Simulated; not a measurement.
# HfSnPd, PBEsol: a self-consistent calculation at fixed positions

Program: an electronic-structure code (development build), plane waves with its own PAW datasets. The cell is a known structure type with other elements put in, then strained and with its atoms displaced. It was generated, and needn't be a real material.

## Input

Lengths are in Å, energies in eV and positions fractional. Keys for the starting density, mixing and convergence are left out.

```yaml
crystal:
  lattice:
    - [0.067513, 3.11514, 3.138354]
    - [3.251133, 0.000659, 3.205208]
    - [3.19206, 3.122922, 0.059731]
  atoms:
    - { symbol: Hf, position: [0.021588, 0.9961, 0.964889] }
    - { symbol: Sn, position: [0.269416, 0.272041, 0.171454] }
    - { symbol: Pd, position: [0.471811, 0.51095, 0.495062] }
kpoints:
  mp_grid: { grid: [5, 5, 5], shift: [0.5, 0.0, 0.0] }
magnetization:
  spin_polarized: false
scf:
  occupations: { method: fermi_dirac }
  lower_state_search: "off"
hamiltonian:
  pseudopotentials: { kind: paw }
  xc: pbesol
basis:
  ecutwfc: 420
```

## Result

- Free energy: -28454.5098 eV per cell, -9484.8366 eV per atom (its zero depends on the PAW datasets)
- Energy extrapolated to zero smearing: -28454.4956 eV per cell
- Valence electrons: 58
- k-points at the start of the run: 63
- Spin: not polarised

Electrons near each atom are the smooth valence density's integral over a sphere (radii in Å: Hf 1.40, Sn 1.40, Pd 1.40). The spheres may overlap, only waves up to 11 Å⁻¹ are summed, and the values aren't ionic charges.

| Atom | Electrons |
|---|---|
| Hf 1 | 23.97 |
| Sn 2 | 12.85 |
| Pd 3 | 17.42 |

Long-wave Fourier components of the smooth valence density, as the integral over the cell of the density times exp(-iG·r), in electrons:

| h k l | d, Å | Re | Im |
|---|---|---|---|
| 1 1 1 | 3.684 | 3.89 | 9.57 |
| 0 1 0 | 3.683 | 4.79 | -8.06 |
| 0 0 1 | 3.594 | 10.0 | -4.44 |
| 1 0 0 | 3.582 | 4.93 | -14.2 |
| 0 1 1 | 3.186 | 21.5 | 0.88 |
| 1 1 0 | 3.140 | 21.4 | 1.55 |
| 1 0 1 | 3.119 | 21.5 | 0.90 |
| 1 2 1 | 2.283 | 28.7 | 3.06 |
| 1 1 2 | 2.232 | 25.9 | 9.83 |
| 1 -1 0 | 2.226 | 27.7 | 0.00 |
| 0 1 -1 | 2.215 | 26.5 | -6.96 |
| 2 1 1 | 2.210 | 27.4 | 2.92 |
| 1 0 -1 | 2.193 | 25.7 | -6.83 |
| 1 2 2 | 1.937 | 6.78 | -0.71 |

This state isn't known to be the ground state.
